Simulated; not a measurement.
# NdMn2Ge2, r2SCAN: a self-consistent calculation at fixed positions

Program: an electronic-structure code (development build), plane waves with its own PAW datasets. The cell is a known structure type with other elements put in, at an estimated volume. It was generated, and needn't be a real material.

## Input

Lengths are in Å, energies in eV and positions fractional. Keys for the starting density, mixing and convergence are left out.

```yaml
crystal:
  lattice:
    - [0.0, 4.04349201, 0.0]
    - [4.04349201, 0.0, 0.0]
    - [2.02174551, 2.02174551, -5.30126475]
  atoms:
    - { symbol: Nd, position: [0.0, 0.0, 0.0], spin: 3.0 }
    - { symbol: Mn, position: [0.75, 0.25, 0.5], spin: -4.5 }
    - { symbol: Mn, position: [0.25, 0.75, 0.5], spin: 4.5 }
    - { symbol: Ge, position: [0.3797, 0.3797, 0.2406], spin: 0.0 }
    - { symbol: Ge, position: [0.6203, 0.6203, 0.7594], spin: 0.0 }
kpoints:
  mp_grid: { grid: [5, 5, 4], shift: [0.5, 0.5, 0.5] }
magnetization:
  spin_polarized: true
scf:
  occupations: { method: fermi_dirac }
hamiltonian:
  pseudopotentials: { kind: paw }
  xc: r2scan
basis:
  ecutwfc: 500
```

## Result

- Free energy: -23762.0356 eV per cell, -4752.4071 eV per atom (its zero depends on the PAW datasets)
- Energy extrapolated to zero smearing: -23761.9812 eV per cell
- Valence electrons: 72
- k-points at the start of the run: 50 (the crystal's symmetry wasn't imposed)
- Spin: collinear
- Total spin moment of the cell: about 3.3 μB

Electrons near each atom are the smooth valence density's integral over a sphere (radii in Å: Nd 1.40, Mn 1.40, Ge 1.40). The spheres may overlap, only waves up to 11 Å⁻¹ are summed, and the values aren't ionic charges. The spin moments are the program's own, from other spheres that don't overlap.

| Atom | Electrons | Spin moment, μB |
|---|---|---|
| Nd 1 | 11.64 | 3.25 |
| Mn 2 | 14.57 | -3.38 |
| Mn 3 | 14.58 | 3.34 |
| Ge 4 | 13.47 | -0.01 |
| Ge 5 | 13.47 | -0.01 |

Long-wave Fourier components of the smooth valence density, as its integral over the cell times exp(-iG·r), in electrons:

| h k l | d, Å | Re | Im |
|---|---|---|---|
| 0 0 1 | 5.301 | -14.2 | 0.00 |
| 0 1 0 | 3.778 | -7.51 | 0.00 |
| 1 0 0 | 3.778 | -7.51 | -0.01 |
| 0 1 1 | 3.778 | -7.51 | 0.00 |
| 1 0 1 | 3.778 | -7.51 | -0.01 |
| 1 -1 0 | 2.859 | 4.86 | -0.01 |
| 1 1 1 | 2.859 | 4.86 | -0.01 |
| 0 1 -1 | 2.661 | 17.2 | 0.00 |
| 1 0 -1 | 2.661 | 17.2 | 0.01 |
| 0 1 2 | 2.661 | 17.2 | 0.00 |
| 1 0 2 | 2.661 | 17.2 | -0.02 |
| 0 0 2 | 2.651 | 6.57 | -0.01 |
| 1 1 0 | 2.517 | 24.5 | 0.00 |
| 1 -1 1 | 2.517 | 24.5 | -0.01 |

This state isn't known to be the ground state. An open f shell has many self-consistent states, and a run often ends in a higher one.
